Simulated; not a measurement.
# Tb2Ge4Co4, r2SCAN: a self-consistent calculation at fixed positions

Program: an electronic-structure code (development build), plane waves with its own PAW datasets. The cell is disordered. It was generated, and needn't be a real material.

## Input

Lengths are in Å, energies in eV and positions fractional. Keys for the starting density, mixing and convergence are left out.

```yaml
crystal:
  lattice:
    - [3.829939, -0.169123, 1.012946]
    - [0.819319, 6.319464, 0.059549]
    - [0.200813, 0.332729, 6.956287]
  atoms:
    - { symbol: Tb, position: [0.281489, 0.230844, 0.635285] }
    - { symbol: Tb, position: [0.04519, 0.361295, 0.224112] }
    - { symbol: Ge, position: [0.510451, 0.674738, 0.195661] }
    - { symbol: Ge, position: [0.753979, 0.933305, 0.747485] }
    - { symbol: Ge, position: [0.69081, 0.217659, 0.966832] }
    - { symbol: Ge, position: [0.268624, 0.965744, 0.04326] }
    - { symbol: Co, position: [0.630276, 0.535416, 0.776626] }
    - { symbol: Co, position: [0.146551, 0.658804, 0.532301] }
    - { symbol: Co, position: [0.866621, 0.957707, 0.392508] }
    - { symbol: Co, position: [0.037239, 0.680758, 0.926349] }
kpoints:
  mp_grid: { grid: [5, 3, 3], shift: [0.0, 0.0, 0.5] }
magnetization:
  spin_polarized: false
scf:
  occupations: { method: fermi_dirac }
  lower_state_search: standard
hamiltonian:
  pseudopotentials: { kind: paw }
  xc: r2scan
basis:
  ecutwfc: 500
```

## Result

- Free energy: -57636.4666 eV per cell, -5763.6467 eV per atom (its zero depends on the PAW datasets)
- Energy extrapolated to zero smearing: -57636.2169 eV per cell
- Valence electrons: 162
- k-points at the start of the run: 23
- Spin: not polarised

Electrons near each atom are the smooth valence density's integral over a sphere (radii in Å: Tb 1.40, Ge 1.40, Co 1.39). The spheres may overlap, only waves up to 11 Å⁻¹ are summed, and the values aren't ionic charges.

| Atom | Electrons |
|---|---|
| Tb 1 | 16.90 |
| Tb 2 | 16.94 |
| Ge 3 | 13.19 |
| Ge 4 | 13.46 |
| Ge 5 | 13.40 |
| Ge 6 | 13.41 |
| Co 7 | 16.71 |
| Co 8 | 16.63 |
| Co 9 | 16.54 |
| Co 10 | 16.88 |

Long-wave Fourier components of the smooth valence density, as its integral over the cell times exp(-iG·r), in electrons:

| h k l | d, Å | Re | Im |
|---|---|---|---|
| 0 0 1 | 6.682 | 9.42 | 12.0 |
| 0 1 0 | 6.345 | -3.38 | 12.7 |
| 0 1 1 | 4.692 | -4.05 | -3.87 |
| 0 1 -1 | 4.515 | -1.37 | 3.53 |
| 1 0 0 | 3.796 | 16.5 | 0.12 |
| 1 0 1 | 3.782 | -18.8 | -2.98 |
| 1 1 1 | 3.388 | -12.6 | -24.1 |
| 1 1 0 | 3.364 | 1.49 | 15.4 |
| 0 0 2 | 3.341 | -2.95 | -1.78 |
| 0 2 0 | 3.173 | -3.69 | -12.3 |
| 1 -1 0 | 3.161 | 3.50 | 2.32 |
| 1 -1 1 | 3.125 | 6.18 | -9.42 |
| 0 1 2 | 3.004 | 3.20 | 12.9 |
| 1 0 -1 | 2.966 | -0.81 | 18.3 |

This state isn't known to be the ground state.
